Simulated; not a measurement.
# TmCo2, r2SCAN: a self-consistent calculation at fixed positions

Program: an electronic-structure code (development build), plane waves with its own PAW datasets. The cell is a known structure type with other elements put in, at an estimated volume. It was generated, and needn't be a real material.

## Input

Lengths are in Å, energies in eV and positions fractional. Keys for the starting density, mixing and convergence are left out.

```yaml
crystal:
  lattice:
    - [2.12682787, 3.68377054, 0.0]
    - [-2.12682787, 3.68377054, 0.0]
    - [0.0, 0.0, 2.97494406]
  atoms:
    - { symbol: Tm, position: [0.0, 0.0, 0.0] }
    - { symbol: Co, position: [0.3333, 0.3334, 0.42] }
    - { symbol: Co, position: [0.6667, 0.6666, 0.58] }
kpoints:
  mp_grid: { grid: [5, 5, 6], shift: [0.0, 0.0, 0.0] }
magnetization:
  spin_polarized: false
scf:
  occupations: { method: fermi_dirac }
  lower_state_search: standard
hamiltonian:
  pseudopotentials: { kind: paw }
  xc: r2scan
basis:
  ecutwfc: 500
```

## Result

- Free energy: -23183.3396 eV per cell, -7727.7799 eV per atom (its zero depends on the PAW datasets)
- Energy extrapolated to zero smearing: -23183.1098 eV per cell
- Valence electrons: 57
- k-points at the start of the run: 48
- Spin: not polarised

Electrons near each atom are the smooth valence density's integral over a sphere (radii in Å: Tm 1.40, Co 1.39). The spheres may overlap, only waves up to 11 Å⁻¹ are summed, and the values aren't ionic charges.

| Atom | Electrons |
|---|---|
| Tm 1 | 21.09 |
| Co 2 | 16.63 |
| Co 3 | 16.63 |

Long-wave Fourier components of the smooth valence density, as its integral over the cell times exp(-iG·r), in electrons:

| h k l | d, Å | Re | Im |
|---|---|---|---|
| 0 1 0 | 3.684 | 3.66 | 0.00 |
| 1 1 0 | 3.684 | 3.67 | 0.00 |
| 1 0 0 | 3.684 | 3.67 | 0.00 |
| 0 0 1 | 2.975 | -6.35 | 0.00 |
| 0 1 1 | 2.314 | 13.7 | 0.00 |
| 0 1 -1 | 2.314 | 31.5 | 0.00 |
| 1 1 1 | 2.314 | 31.5 | 0.00 |
| 1 1 -1 | 2.314 | 13.7 | 0.00 |
| 1 0 1 | 2.314 | 13.7 | 0.00 |
| 1 0 -1 | 2.314 | 31.5 | 0.00 |
| 1 2 0 | 2.127 | 32.4 | 0.00 |
| 1 -1 0 | 2.127 | 32.4 | 0.00 |
| 2 1 0 | 2.127 | 32.4 | 0.00 |
| 0 2 0 | 1.842 | 1.80 | 0.00 |

This state isn't known to be the ground state.
